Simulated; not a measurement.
# Ba2Au2F8, a composed functional: a self-consistent calculation at fixed positions

Program: an electronic-structure code (development build), plane waves with its own PAW datasets. The cell is a known structure type with other elements put in, then strained and with its atoms displaced. It was generated, and needn't be a real material.

## Input

Lengths are in Å, energies in eV and positions fractional. Keys for the starting density, mixing and convergence are left out.

```yaml
crystal:
  lattice:
    - [4.340401, 0.013679, -0.054238]
    - [2.14643, -7.773588, 0.042536]
    - [0.075436, 0.05575, -6.267184]
  atoms:
    - { symbol: Ba, position: [0.170163, 0.721645, 0.024075] }
    - { symbol: Ba, position: [0.84492, 0.29768, 0.534753] }
    - { symbol: Au, position: [0.604604, 0.820416, 0.504233] }
    - { symbol: Au, position: [0.41851, 0.171888, 0.000915] }
    - { symbol: F, position: [0.258134, 0.389042, 0.786509] }
    - { symbol: F, position: [0.710566, 0.612807, 0.284256] }
    - { symbol: F, position: [0.325224, 0.336761, 0.264499] }
    - { symbol: F, position: [0.675344, 0.681808, 0.773726] }
    - { symbol: F, position: [0.504446, 0.946665, 0.183851] }
    - { symbol: F, position: [0.477558, 0.051742, 0.690315] }
    - { symbol: F, position: [0.948258, 0.156499, 0.988308] }
    - { symbol: F, position: [0.0605, 0.856182, 0.483648] }
kpoints:
  mp_grid: { grid: [4, 3, 3], shift: [0.5, 0.5, 0.5] }
magnetization:
  spin_polarized: false
scf:
  occupations: { method: fermi_dirac, width: 0.0331 }
  lower_state_search: "off"
hamiltonian:
  pseudopotentials: { kind: paw }
  xc: { exchange: pbe, correlation: pbe }
total_charge: -1
basis:
  ecutwfc: 420
```

## Result

- Free energy: -44659.7746 eV per cell, -3721.6479 eV per atom (its zero depends on the PAW datasets)
- Energy extrapolated to zero smearing: -44659.7556 eV per cell
- Valence electrons: 115
- k-points at the start of the run: 18
- Spin: not polarised

Electrons near each atom are the smooth valence density's integral over a sphere (radii in Å: Ba 1.40, Au 1.40, F 0.96). The spheres may overlap, only waves up to 11 Å⁻¹ are summed, and the values aren't ionic charges.

| Atom | Electrons |
|---|---|
| Ba 1 | 7.31 |
| Ba 2 | 7.31 |
| Au 3 | 18.12 |
| Au 4 | 18.08 |
| F 5 | 6.71 |
| F 6 | 6.71 |
| F 7 | 6.72 |
| F 8 | 6.75 |
| F 9 | 6.72 |
| F 10 | 6.72 |
| F 11 | 6.70 |
| F 12 | 6.71 |

Long-wave Fourier components of the smooth valence density, as its integral over the cell times exp(-iG·r), in electrons:

| h k l | d, Å | Re | Im |
|---|---|---|---|
| 0 1 0 | 7.779 | 16.0 | 0.81 |
| 0 0 1 | 6.265 | 0.85 | 0.64 |
| 0 1 -1 | 4.922 | -2.44 | -25.8 |
| 0 1 1 | 4.838 | 4.41 | -24.8 |
| 1 0 0 | 4.186 | -27.0 | 0.28 |
| 1 1 0 | 4.173 | -33.3 | -1.20 |
| 0 2 0 | 3.890 | -24.5 | 1.52 |
| 1 0 1 | 3.527 | -1.56 | -17.7 |
| 1 1 1 | 3.504 | -0.73 | 10.5 |
| 1 1 -1 | 3.444 | 1.17 | 14.3 |
| 1 0 -1 | 3.436 | -1.30 | -19.3 |
| 1 -1 0 | 3.338 | 7.97 | 0.68 |
| 0 2 -1 | 3.331 | -5.36 | -29.8 |
| 1 2 0 | 3.318 | 7.79 | 0.03 |

This state isn't known to be the ground state.
